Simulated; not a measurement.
# Au2CrLu, a composed functional: a self-consistent calculation at fixed positions

Program: an electronic-structure code (development build), plane waves with its own PAW datasets. The cell is a known structure type with other elements put in, then strained and with its atoms displaced. It was generated, and needn't be a real material.

## Input

Lengths are in Å, energies in eV and positions fractional. Keys for the starting density, mixing and convergence are left out.

```yaml
crystal:
  lattice:
    - [0.119475, 3.305374, 3.362612]
    - [3.257812, 0.118827, 3.363261]
    - [3.352097, 3.400308, 0.024541]
  atoms:
    - { symbol: Au, position: [0.225055, 0.294796, 0.244667] }
    - { symbol: Au, position: [0.819953, 0.720921, 0.708708] }
    - { symbol: Cr, position: [0.027192, 0.996337, 0.053814] }
    - { symbol: Lu, position: [0.505, 0.539875, 0.494554] }
kpoints:
  mp_grid: { grid: [5, 5, 5], shift: [0.0, 0.0, 0.5] }
magnetization:
  spin_polarized: false
scf:
  occupations: { method: cold, width: 0.0289 }
  lower_state_search: "off"
hamiltonian:
  pseudopotentials: { kind: paw }
  xc: { exchange: r2scan, correlation: pbe }
basis:
  ecutwfc: 500
```

## Result

- Free energy: -44446.0235 eV per cell, -11111.5059 eV per atom (its zero depends on the PAW datasets)
- Energy extrapolated to zero smearing: -44446.0234 eV per cell
- Valence electrons: 77
- k-points at the start of the run: 63
- Spin: not polarised

Electrons near each atom are the smooth valence density's integral over a sphere (radii in Å: Au 1.40, Cr 1.40, Lu 1.40). The spheres may overlap, only waves up to 11 Å⁻¹ are summed, and the values aren't ionic charges.

| Atom | Electrons |
|---|---|
| Au 1 | 18.09 |
| Au 2 | 18.11 |
| Cr 3 | 13.21 |
| Lu 4 | 23.10 |

Long-wave Fourier components of the smooth valence density, as its integral over the cell times exp(-iG·r), in electrons:

| h k l | d, Å | Re | Im |
|---|---|---|---|
| 1 1 1 | 3.907 | -8.11 | -0.36 |
| 0 0 1 | 3.869 | -12.5 | -4.79 |
| 0 1 0 | 3.720 | -14.3 | 5.33 |
| 1 0 0 | 3.719 | -0.71 | -2.36 |
| 1 1 0 | 3.350 | 2.33 | -1.71 |
| 1 0 1 | 3.288 | 1.83 | -4.97 |
| 0 1 1 | 3.240 | 3.43 | -9.26 |
| 1 1 2 | 2.387 | 37.6 | -7.01 |
| 2 1 1 | 2.355 | 37.2 | -12.0 |
| 0 1 -1 | 2.339 | 38.4 | -4.78 |
| 1 2 1 | 2.338 | 36.6 | -12.0 |
| 1 0 -1 | 2.321 | 37.3 | -4.25 |
| 1 -1 0 | 2.236 | 35.2 | 0.27 |
| 2 2 1 | 2.031 | -5.27 | 2.35 |

This state isn't known to be the ground state.
